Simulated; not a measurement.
# Co2MoB3Si, a composed functional: a self-consistent calculation at fixed positions

Program: an electronic-structure code (development build), plane waves with its own PAW datasets. The cell is a crystal's, with a point defect. It was generated, and needn't be a real material.

## Input

Lengths are in Å, energies in eV and positions fractional. Keys for the starting density, mixing and convergence are left out.

```yaml
crystal:
  lattice:
    - [0.022616, 0.041066, 3.119887]
    - [3.209806, 0.036981, 0.023073]
    - [1.669082, 6.421344, -1.462887]
  atoms:
    - { symbol: Co, position: [0.177289, 0.807801, 0.350185] }
    - { symbol: Co, position: [0.900099, 0.187005, 0.639434] }
    - { symbol: Mo, position: [0.514504, 0.05195, 0.011608] }
    - { symbol: B, position: [0.397303, 0.548396, 0.761386] }
    - { symbol: B, position: [0.601744, 0.367621, 0.251803] }
    - { symbol: Si, position: [0.001138, 0.573752, 0.859459] }
    - { symbol: B, position: [0.054367, 0.397258, 0.095628] }
kpoints:
  mp_grid: { grid: [4, 4, 2], shift: [0, 0, 0] }
magnetization:
  spin_polarized: false
scf:
  occupations: { method: fermi_dirac }
hamiltonian:
  pseudopotentials: { kind: paw }
  xc:
    exchange: pbe
    correlation: pbe
    exx: { coeff: 0.322, omega: 0.1 }
basis:
  ecutwfc: 420
```

## Result

The hybrid ran on the mesh above. Its free energy and density were then corrected to a 6×6×3 mesh, by adding the change that a PBE run showed between the two meshes.

- Free energy: -16299.7550 eV per cell, -2328.5364 eV per atom (its zero depends on the PAW datasets)
- Valence electrons: 61
- k-points at the start of the run: 20
- Spin: not polarised

Electrons near each atom are the smooth valence density's integral over a sphere (radii in Å: Co 1.39, Mo 1.40, B 1.15, Si 1.40). The spheres may overlap, only waves up to 11 Å⁻¹ are summed, and the values aren't ionic charges.

| Atom | Electrons |
|---|---|
| Co 1 | 16.83 |
| Co 2 | 17.19 |
| Mo 3 | 13.85 |
| B 4 | 3.87 |
| B 5 | 3.09 |
| Si 6 | 6.64 |
| B 7 | 4.04 |

Long-wave Fourier components of the smooth valence density, as its integral over the cell times exp(-iG·r), in electrons:

| h k l | d, Å | Re | Im |
|---|---|---|---|
| 0 0 1 | 6.420 | -3.15 | -0.53 |
| 0 0 2 | 3.210 | -0.99 | -1.44 |
| 0 1 1 | 3.130 | 16.1 | -3.67 |
| 0 1 0 | 3.096 | 12.3 | -3.54 |
| 1 0 0 | 3.049 | 8.56 | -3.94 |
| 1 0 -1 | 3.013 | -2.34 | -1.95 |
| 0 1 2 | 2.596 | -16.7 | -4.93 |
| 1 0 1 | 2.553 | -26.5 | 5.36 |
| 0 1 -1 | 2.540 | -15.6 | -1.22 |
| 1 0 -2 | 2.490 | -23.5 | 6.29 |
| 1 1 0 | 2.252 | 15.0 | -1.89 |
| 1 -1 -1 | 2.221 | 15.1 | -7.39 |
| 1 1 1 | 2.149 | -12.0 | 4.00 |
| 0 0 3 | 2.140 | 22.8 | 0.03 |

This state isn't known to be the ground state.
